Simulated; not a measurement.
# AgCrSe2, r2SCAN: a self-consistent calculation at fixed positions

Program: an electronic-structure code (development build), plane waves with its own PAW datasets. The cell is strained, with displaced atoms. It was generated, and needn't be a real material.

## Input

Lengths are in Å, energies in eV and positions fractional. Keys for the starting density, mixing and convergence are left out.

```yaml
crystal:
  lattice:
    - [1.83559, 3.119138, -0.04057]
    - [-1.789926, 3.092774, -0.017565]
    - [-1.849333, 0.957666, 6.949052]
  atoms:
    - { symbol: Ag, position: [0.198269, 0.646781, 0.476387] }
    - { symbol: Cr, position: [0.971596, 0.004431, 0.006505] }
    - { symbol: Se, position: [0.24138, 0.471931, 0.833857] }
    - { symbol: Se, position: [0.716025, 0.544058, 0.193182] }
kpoints:
  mp_grid: { grid: [6, 6, 3], shift: [0.5, 0.5, 0.5] }
magnetization:
  spin_polarized: false
scf:
  occupations: { method: fermi_dirac }
  lower_state_search: "off"
hamiltonian:
  pseudopotentials: { kind: paw }
  xc: r2scan
basis:
  ecutwfc: 500
```

## Result

- Free energy: -21942.9377 eV per cell, -5485.7344 eV per atom (its zero depends on the PAW datasets)
- Energy extrapolated to zero smearing: -21942.8377 eV per cell
- Valence electrons: 65
- k-points at the start of the run: 54
- Spin: not polarised

Electrons near each atom are the smooth valence density's integral over a sphere (radii in Å: Ag 1.40, Cr 1.40, Se 1.40). The spheres may overlap, only waves up to 11 Å⁻¹ are summed, and the values aren't ionic charges.

| Atom | Electrons |
|---|---|
| Ag 1 | 17.97 |
| Cr 2 | 13.68 |
| Se 3 | 15.34 |
| Se 4 | 15.27 |

Long-wave Fourier components of the smooth valence density, as its integral over the cell times exp(-iG·r), in electrons:

| h k l | d, Å | Re | Im |
|---|---|---|---|
| 0 0 1 | 6.946 | 8.10 | -4.14 |
| 0 0 2 | 3.473 | 8.60 | 5.75 |
| 1 0 0 | 3.106 | 11.8 | -10.8 |
| 1 1 0 | 3.080 | 13.5 | 11.8 |
| 0 1 1 | 3.078 | 14.1 | -9.01 |
| 1 0 -1 | 3.033 | -13.1 | 10.1 |
| 0 1 0 | 2.980 | -19.4 | 10.8 |
| 1 1 1 | 2.961 | -16.9 | -10.2 |
| 1 1 -1 | 2.689 | 17.2 | -4.07 |
| 0 1 2 | 2.673 | 14.7 | 2.37 |
| 1 0 1 | 2.672 | 20.7 | 12.3 |
| 1 0 -2 | 2.538 | -4.96 | -13.1 |
| 0 1 -1 | 2.491 | 1.58 | -9.82 |
| 1 1 2 | 2.468 | -1.39 | 11.9 |

This state isn't known to be the ground state.
